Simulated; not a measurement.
# Cs4C2Se6, r2SCAN: a self-consistent calculation at fixed positions

Program: an electronic-structure code (development build), plane waves with its own PAW datasets. The cell is a known structure type with other elements put in, then strained and with its atoms displaced. It was generated, and needn't be a real material.

## Input

Lengths are in Å, energies in eV and positions fractional. Keys for the starting density, mixing and convergence are left out.

```yaml
crystal:
  lattice:
    - [6.36659, 4.687484, 0.202618]
    - [6.331188, -4.638804, 0.01419]
    - [-0.118327, -0.14141, -6.863329]
  atoms:
    - { symbol: Cs, position: [0.516319, 0.199652, 0.738058] }
    - { symbol: Cs, position: [0.482149, 0.821653, 0.252357] }
    - { symbol: Cs, position: [0.17138, 0.509203, 0.217694] }
    - { symbol: Cs, position: [0.834117, 0.476262, 0.744067] }
    - { symbol: C, position: [0.072982, 0.908255, 0.756391] }
    - { symbol: C, position: [0.917806, 0.065516, 0.250664] }
    - { symbol: Se, position: [0.13913, 0.122549, 0.002223] }
    - { symbol: Se, position: [0.874571, 0.867904, 0.521713] }
    - { symbol: Se, position: [0.851009, 0.859025, 0.000586] }
    - { symbol: Se, position: [0.122171, 0.157058, 0.51518] }
    - { symbol: Se, position: [0.357335, 0.634789, 0.749976] }
    - { symbol: Se, position: [0.663833, 0.33033, 0.254009] }
kpoints:
  mp_grid: { grid: [3, 3, 3], shift: [0.5, 0.0, 0.0] }
magnetization:
  spin_polarized: false
scf:
  occupations: { method: fermi_dirac }
  lower_state_search: "off"
hamiltonian:
  pseudopotentials: { kind: paw }
  xc: r2scan
basis:
  ecutwfc: 500
```

## Result

- Free energy: -56112.6689 eV per cell, -4676.0557 eV per atom (its zero depends on the PAW datasets)
- Energy extrapolated to zero smearing: -56112.4905 eV per cell
- Valence electrons: 140
- k-points at the start of the run: 14
- Spin: not polarised

Electrons near each atom are the smooth valence density's integral over a sphere (radii in Å: Cs 1.40, C 1.06, Se 1.40). The spheres may overlap, only waves up to 11 Å⁻¹ are summed, and the values aren't ionic charges.

| Atom | Electrons |
|---|---|
| Cs 1 | 6.70 |
| Cs 2 | 6.69 |
| Cs 3 | 6.69 |
| Cs 4 | 6.71 |
| C 5 | 3.02 |
| C 6 | 3.00 |
| Se 7 | 14.75 |
| Se 8 | 14.80 |
| Se 9 | 14.80 |
| Se 10 | 14.77 |
| Se 11 | 14.79 |
| Se 12 | 14.79 |

Long-wave Fourier components of the smooth valence density, as its integral over the cell times exp(-iG·r), in electrons:

| h k l | d, Å | Re | Im |
|---|---|---|---|
| 1 0 0 | 7.536 | 21.6 | 1.88 |
| 0 1 0 | 7.489 | 18.6 | -2.71 |
| 0 0 1 | 6.856 | 0.50 | 3.34 |
| 1 1 0 | 6.346 | 19.0 | 1.87 |
| 1 0 -1 | 5.211 | -15.1 | -2.06 |
| 0 1 1 | 5.089 | -13.0 | 1.64 |
| 0 1 -1 | 5.026 | 15.0 | 5.07 |
| 1 0 1 | 4.942 | 12.7 | -0.27 |
| 1 1 -1 | 4.738 | -0.28 | -0.19 |
| 1 -1 0 | 4.660 | 36.1 | 3.09 |
| 1 1 1 | 4.580 | -3.19 | 0.94 |
| 1 -1 -1 | 3.929 | 4.42 | -8.15 |
| 2 1 0 | 3.862 | -43.7 | -0.54 |
| 1 2 0 | 3.843 | -41.8 | -1.96 |

This state isn't known to be the ground state.
